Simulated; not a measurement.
# SrCl3, PBE: a self-consistent calculation at fixed positions

Program: an electronic-structure code (development build), plane waves with its own PAW datasets. The system is an isolated atom, molecule or cluster in a periodic box.

## Input

Lengths are in Å, energies in eV and positions fractional. Keys for the starting density, mixing and convergence are left out.

```yaml
crystal:
  lattice:
    - [17.010648, 0.0, 0.0]
    - [0.0, 17.010648, 0.0]
    - [0.0, 0.0, 17.010648]
  atoms:
    - { symbol: Sr, position: [0.5, 0.5, 0.5] }
    - { symbol: Cl, position: [0.654482539, 0.5, 0.563464024] }
    - { symbol: Cl, position: [0.422758731, 0.633785803, 0.563464024] }
    - { symbol: Cl, position: [0.422758731, 0.366214197, 0.563464024] }
kpoints:
  mp_grid: { grid: [1, 1, 1], shift: [0.0, 0.0, 0.0] }
magnetization:
  spin_polarized: false
scf:
  occupations: { method: fermi_dirac }
  lower_state_search: "off"
hamiltonian:
  pseudopotentials: { kind: paw }
  xc: pbe
total_charge: 1
basis:
  ecutwfc: 420
```

## Result

- Free energy: -6778.5536 eV per cell, -1694.6384 eV per atom (its zero depends on the PAW datasets)
- Energy extrapolated to zero smearing: -6778.2874 eV per cell
- Valence electrons: 30
- k-points at the start of the run: 1
- Spin: not polarised

Electrons near each atom are the smooth valence density's integral over a sphere (radii in Å: Sr 1.40, Cl 1.28). The spheres may overlap, only waves up to 11 Å⁻¹ are summed, and the values aren't ionic charges.

| Atom | Electrons |
|---|---|
| Sr 1 | 7.94 |
| Cl 2 | 5.94 |
| Cl 3 | 5.94 |
| Cl 4 | 5.94 |

Long-wave Fourier components of the smooth valence density, as its integral over the cell times exp(-iG·r), in electrons:

| h k l | d, Å | Re | Im |
|---|---|---|---|
| 0 0 1 | 17.011 | -27.7 | 8.08 |
| 0 1 0 | 17.011 | -24.8 | 0.00 |
| 1 0 0 | 17.011 | -24.8 | -0.73 |
| 0 1 1 | 12.028 | 23.0 | -6.18 |
| 0 1 -1 | 12.028 | 23.0 | 6.18 |
| 1 0 1 | 12.028 | 23.3 | -5.52 |
| 1 0 -1 | 12.028 | 22.7 | 6.84 |
| 1 1 0 | 12.028 | 20.3 | -1.35 |
| 1 -1 0 | 12.028 | 20.3 | -1.35 |
| 1 1 1 | 9.821 | -18.4 | 5.77 |
| 1 1 -1 | 9.821 | -19.5 | -3.33 |
| 1 -1 1 | 9.821 | -18.4 | 5.77 |
| 1 -1 -1 | 9.821 | -19.5 | -3.33 |
| 0 0 2 | 8.505 | 21.7 | -13.9 |

This state isn't known to be the ground state.
